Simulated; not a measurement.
# Nb2Sn4Pr4, r2SCAN: a self-consistent calculation at fixed positions

Program: an electronic-structure code (development build), plane waves with its own PAW datasets. The cell is a known structure type with other elements put in, at an estimated volume. It was generated, and needn't be a real material.

## Input

Lengths are in Å, energies in eV and positions fractional. Keys for the starting density, mixing and convergence are left out.

```yaml
crystal:
  lattice:
    - [7.581683, 0.0, 0.0]
    - [0.0, 7.581683, 0.0]
    - [0.0, 0.0, 4.375573]
  atoms:
    - { symbol: Nb, position: [0.0, 0.0, 0.0] }
    - { symbol: Nb, position: [0.5, 0.5, 0.0] }
    - { symbol: Sn, position: [0.38147, 0.88147, 0.0] }
    - { symbol: Sn, position: [0.11853, 0.38147, 0.0] }
    - { symbol: Sn, position: [0.61853, 0.11853, 0.0] }
    - { symbol: Sn, position: [0.88147, 0.61853, 0.0] }
    - { symbol: Pr, position: [0.17917, 0.67917, 0.5] }
    - { symbol: Pr, position: [0.32083, 0.17917, 0.5] }
    - { symbol: Pr, position: [0.82083, 0.32083, 0.5] }
    - { symbol: Pr, position: [0.67917, 0.82083, 0.5] }
kpoints:
  mp_grid: { grid: [3, 3, 4], shift: [0.5, 0.5, 0.5] }
magnetization:
  spin_polarized: false
scf:
  occupations: { method: cold, width: 0.1704 }
hamiltonian:
  pseudopotentials: { kind: paw }
  xc: r2scan
basis:
  ecutwfc: 500
```

## Result

- Free energy: -61073.5440 eV per cell, -6107.3544 eV per atom (its zero depends on the PAW datasets)
- Energy extrapolated to zero smearing: -61073.4828 eV per cell
- Valence electrons: 134
- k-points at the start of the run: 18 (the crystal's symmetry wasn't imposed)
- Spin: not polarised

Electrons near each atom are the smooth valence density's integral over a sphere (radii in Å: Nb 1.40, Sn 1.40, Pr 1.40). The spheres may overlap, only waves up to 11 Å⁻¹ are summed, and the values aren't ionic charges.

| Atom | Electrons |
|---|---|
| Nb 1 | 11.05 |
| Nb 2 | 11.05 |
| Sn 3 | 12.64 |
| Sn 4 | 12.64 |
| Sn 5 | 12.64 |
| Sn 6 | 12.64 |
| Pr 7 | 10.44 |
| Pr 8 | 10.44 |
| Pr 9 | 10.44 |
| Pr 10 | 10.44 |

Long-wave Fourier components of the smooth valence density, as its integral over the cell times exp(-iG·r), in electrons:

| h k l | d, Å | Re | Im |
|---|---|---|---|
| 1 1 0 | 5.361 | -11.3 | 0.00 |
| 1 -1 0 | 5.361 | -11.3 | 0.00 |
| 0 0 1 | 4.376 | 27.4 | 0.00 |
| 0 2 0 | 3.791 | 1.42 | 0.00 |
| 2 0 0 | 3.791 | 1.42 | 0.00 |
| 1 2 0 | 3.391 | 6.26 | 0.00 |
| 1 -2 0 | 3.391 | -6.26 | 0.00 |
| 2 1 0 | 3.391 | -6.26 | 0.00 |
| 2 -1 0 | 3.391 | 6.26 | 0.00 |
| 1 1 1 | 3.390 | 0.53 | 0.00 |
| 1 1 -1 | 3.390 | 0.53 | 0.00 |
| 1 -1 1 | 3.390 | 0.53 | 0.00 |
| 1 -1 -1 | 3.390 | 0.53 | 0.00 |
| 0 2 1 | 2.865 | 28.1 | 0.02 |

This state isn't known to be the ground state.
